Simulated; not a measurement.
# Ta2S4Sn2, r2SCAN: a self-consistent calculation at fixed positions

Program: an electronic-structure code (development build), plane waves with its own PAW datasets. The cell matches entry 1524322 of the Crystallography Open Database, at 1.016 times its volume per atom.

## Input

Lengths are in Å, energies in eV and positions fractional. Keys for the starting density, mixing and convergence are left out.

```yaml
crystal:
  lattice:
    - [1.657456, 2.870797, 0.0]
    - [-1.657456, 2.870797, 0.0]
    - [0.0, 0.0, 17.489228]
  atoms:
    - { symbol: Ta, position: [0.3333, 0.3334, 0.25] }
    - { symbol: Ta, position: [0.6666, 0.6667, 0.75] }
    - { symbol: S, position: [0.0, 0.0, 0.16] }
    - { symbol: S, position: [0.0, 0.0, 0.66] }
    - { symbol: S, position: [0.0, 0.0, 0.34] }
    - { symbol: S, position: [0.0, 0.0, 0.84] }
    - { symbol: Sn, position: [0.0, 0.0, 0.0] }
    - { symbol: Sn, position: [0.0, 0.0, 0.5] }
kpoints:
  mp_grid: { grid: [6, 6, 1], shift: [0.0, 0.0, 0.5] }
magnetization:
  spin_polarized: false
scf:
  occupations: { method: fermi_dirac, width: 0.0388 }
  lower_state_search: "off"
hamiltonian:
  pseudopotentials: { kind: paw }
  xc: r2scan
basis:
  ecutwfc: 500
```

## Result

- Free energy: -35596.8009 eV per cell, -4449.6001 eV per atom (its zero depends on the PAW datasets)
- Energy extrapolated to zero smearing: -35596.7894 eV per cell
- Valence electrons: 78
- k-points at the start of the run: 13
- Spin: not polarised

Electrons near each atom are the smooth valence density's integral over a sphere (radii in Å: Ta 1.40, S 1.32, Sn 1.40). The spheres may overlap, only waves up to 11 Å⁻¹ are summed, and the values aren't ionic charges.

| Atom | Electrons |
|---|---|
| Ta 1 | 11.34 |
| Ta 2 | 11.34 |
| S 3 | 5.56 |
| S 4 | 5.56 |
| S 5 | 5.56 |
| S 6 | 5.56 |
| Sn 7 | 12.08 |
| Sn 8 | 12.08 |

Long-wave Fourier components of the smooth valence density, as its integral over the cell times exp(-iG·r), in electrons:

| h k l | d, Å | Re | Im |
|---|---|---|---|
| 0 0 2 | 8.745 | -7.18 | 0.00 |
| 0 0 4 | 4.372 | 28.8 | 0.00 |
| 0 0 6 | 2.915 | 13.2 | 0.00 |
| 0 1 0 | 2.871 | 19.0 | 0.00 |
| 1 0 0 | 2.871 | 19.0 | 0.00 |
| 1 1 0 | 2.871 | 19.0 | 0.00 |
| 0 1 1 | 2.833 | -10.6 | 0.00 |
| 0 1 -1 | 2.833 | 10.6 | 0.00 |
| 1 0 1 | 2.833 | -10.6 | 0.00 |
| 1 0 -1 | 2.833 | 10.6 | 0.00 |
| 1 1 1 | 2.833 | 10.6 | 0.00 |
| 1 1 -1 | 2.833 | -10.6 | 0.00 |
| 0 1 2 | 2.728 | 16.9 | 0.00 |
| 0 1 -2 | 2.728 | 16.9 | 0.00 |

This state isn't known to be the ground state.
